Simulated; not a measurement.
# Li2Fe2F8, r2SCAN: a self-consistent calculation at fixed positions

Program: an electronic-structure code (development build), plane waves with its own PAW datasets. The cell is a known structure type with other elements put in, at an estimated volume. It was generated, and needn't be a real material.

## Input

Lengths are in Å, energies in eV and positions fractional. Keys for the starting density, mixing and convergence are left out.

```yaml
crystal:
  lattice:
    - [5.417643, 0.0, 0.0]
    - [0.0, 4.635968, 0.0]
    - [-2.268653, 0.0, 5.037641]
  atoms:
    - { symbol: Li, position: [0.5, 0.5, 0.0] }
    - { symbol: Li, position: [0.5, 0.0, 0.5] }
    - { symbol: Fe, position: [0.0, 0.0, 0.0] }
    - { symbol: Fe, position: [0.0, 0.5, 0.5] }
    - { symbol: F, position: [0.8532, 0.7924, 0.6668] }
    - { symbol: F, position: [0.1468, 0.2924, 0.8332] }
    - { symbol: F, position: [0.1468, 0.2076, 0.3332] }
    - { symbol: F, position: [0.8532, 0.7076, 0.1668] }
    - { symbol: F, position: [0.3249, 0.6844, 0.6239] }
    - { symbol: F, position: [0.6751, 0.1844, 0.8761] }
    - { symbol: F, position: [0.6751, 0.3156, 0.3761] }
    - { symbol: F, position: [0.3249, 0.8156, 0.1239] }
kpoints:
  mp_grid: { grid: [4, 4, 4], shift: [0.5, 0.5, 0.0] }
magnetization:
  spin_polarized: false
scf:
  occupations: { method: fermi_dirac, width: 0.0556 }
  lower_state_search: "off"
hamiltonian:
  pseudopotentials: { kind: paw }
  xc: r2scan
basis:
  ecutwfc: 500
```

## Result

- Free energy: -15865.8460 eV per cell, -1322.1538 eV per atom (its zero depends on the PAW datasets)
- Energy extrapolated to zero smearing: -15865.7331 eV per cell
- Valence electrons: 94
- k-points at the start of the run: 16
- Spin: not polarised

Electrons near each atom are the smooth valence density's integral over a sphere (radii in Å: Li 1.40, Fe 1.40, F 0.96). The spheres may overlap, only waves up to 11 Å⁻¹ are summed, and the values aren't ionic charges.

| Atom | Electrons |
|---|---|
| Li 1 | 3.38 |
| Li 2 | 3.38 |
| Fe 3 | 16.53 |
| Fe 4 | 16.53 |
| F 5 | 6.74 |
| F 6 | 6.74 |
| F 7 | 6.74 |
| F 8 | 6.74 |
| F 9 | 6.75 |
| F 10 | 6.75 |
| F 11 | 6.75 |
| F 12 | 6.75 |

Long-wave Fourier components of the smooth valence density, as its integral over the cell times exp(-iG·r), in electrons:

| h k l | d, Å | Re | Im |
|---|---|---|---|
| 1 0 0 | 4.940 | 26.3 | 0.00 |
| 0 1 1 | 3.411 | 23.5 | 0.00 |
| 0 1 -1 | 3.411 | 23.5 | 0.00 |
| 1 1 0 | 3.380 | 1.27 | 0.00 |
| 1 -1 0 | 3.380 | -1.27 | 0.00 |
| 1 1 -1 | 3.263 | 32.2 | 0.00 |
| 1 -1 -1 | 3.263 | 32.2 | 0.00 |
| 1 0 -2 | 2.746 | 15.6 | 0.00 |
| 0 0 2 | 2.519 | 14.0 | 0.00 |
| 1 1 1 | 2.501 | 10.9 | 0.00 |
| 1 -1 1 | 2.501 | 10.9 | 0.00 |
| 2 0 0 | 2.470 | 6.52 | 0.00 |
| 1 1 -2 | 2.363 | 5.82 | 0.00 |
| 1 -1 -2 | 2.363 | -5.82 | 0.00 |

This state isn't known to be the ground state.
